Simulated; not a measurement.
# PrN, a composed functional: a self-consistent calculation at fixed positions

Program: an electronic-structure code (development build), plane waves with its own PAW datasets. The cell is a known structure type with other elements put in, at an estimated volume. It was generated, and needn't be a real material.

## Input

Lengths are in Å, energies in eV and positions fractional. Keys for the starting density, mixing and convergence are left out.

```yaml
crystal:
  lattice:
    - [0.0, 2.545696, 2.545696]
    - [2.545696, 0.0, 2.545696]
    - [2.545696, 2.545696, 0.0]
  atoms:
    - { symbol: Pr, position: [0.0, 0.0, 0.0] }
    - { symbol: "N", position: [0.5, 0.5, 0.5] }
kpoints:
  mp_grid: { grid: [6, 6, 6], shift: [0.0, 0.0, 0.0] }
magnetization:
  spin_polarized: false
scf:
  occupations: { method: fermi_dirac }
  lower_state_search: "off"
hamiltonian:
  pseudopotentials: { kind: paw }
  xc:
    exchange: { pbe: { weight: 1.0, kappa: 0.734, mu: 0.2718 } }
    correlation: lyp
basis:
  ecutwfc: 420
```

## Result

- Free energy: -7369.3545 eV per cell, -3684.6773 eV per atom (its zero depends on the PAW datasets)
- Energy extrapolated to zero smearing: -7369.1994 eV per cell
- Valence electrons: 18
- k-points at the start of the run: 16
- Spin: not polarised

Electrons near each atom are the smooth valence density's integral over a sphere (radii in Å: Pr 1.40, N 1.02). The spheres may overlap, only waves up to 11 Å⁻¹ are summed, and the values aren't ionic charges.

| Atom | Electrons |
|---|---|
| Pr 1 | 10.51 |
| N 2 | 4.80 |

Long-wave Fourier components of the smooth valence density, as its integral over the cell times exp(-iG·r), in electrons:

| h k l | d, Å | Re | Im |
|---|---|---|---|
| 0 0 1 | 2.939 | 1.98 | 0.00 |
| 0 1 0 | 2.939 | 1.98 | 0.00 |
| 1 0 0 | 2.939 | 1.98 | 0.00 |
| 1 1 1 | 2.939 | 1.98 | 0.00 |
| 0 1 1 | 2.546 | 7.28 | 0.00 |
| 1 0 1 | 2.546 | 7.28 | 0.00 |
| 1 1 0 | 2.546 | 7.28 | 0.00 |
| 0 1 -1 | 1.800 | 3.25 | 0.00 |
| 1 0 -1 | 1.800 | 3.25 | 0.00 |
| 1 1 2 | 1.800 | 3.25 | 0.00 |
| 1 -1 0 | 1.800 | 3.25 | 0.00 |
| 1 2 1 | 1.800 | 3.25 | 0.00 |
| 2 1 1 | 1.800 | 3.25 | 0.00 |
| 0 1 2 | 1.535 | -0.44 | 0.00 |

This state isn't known to be the ground state.
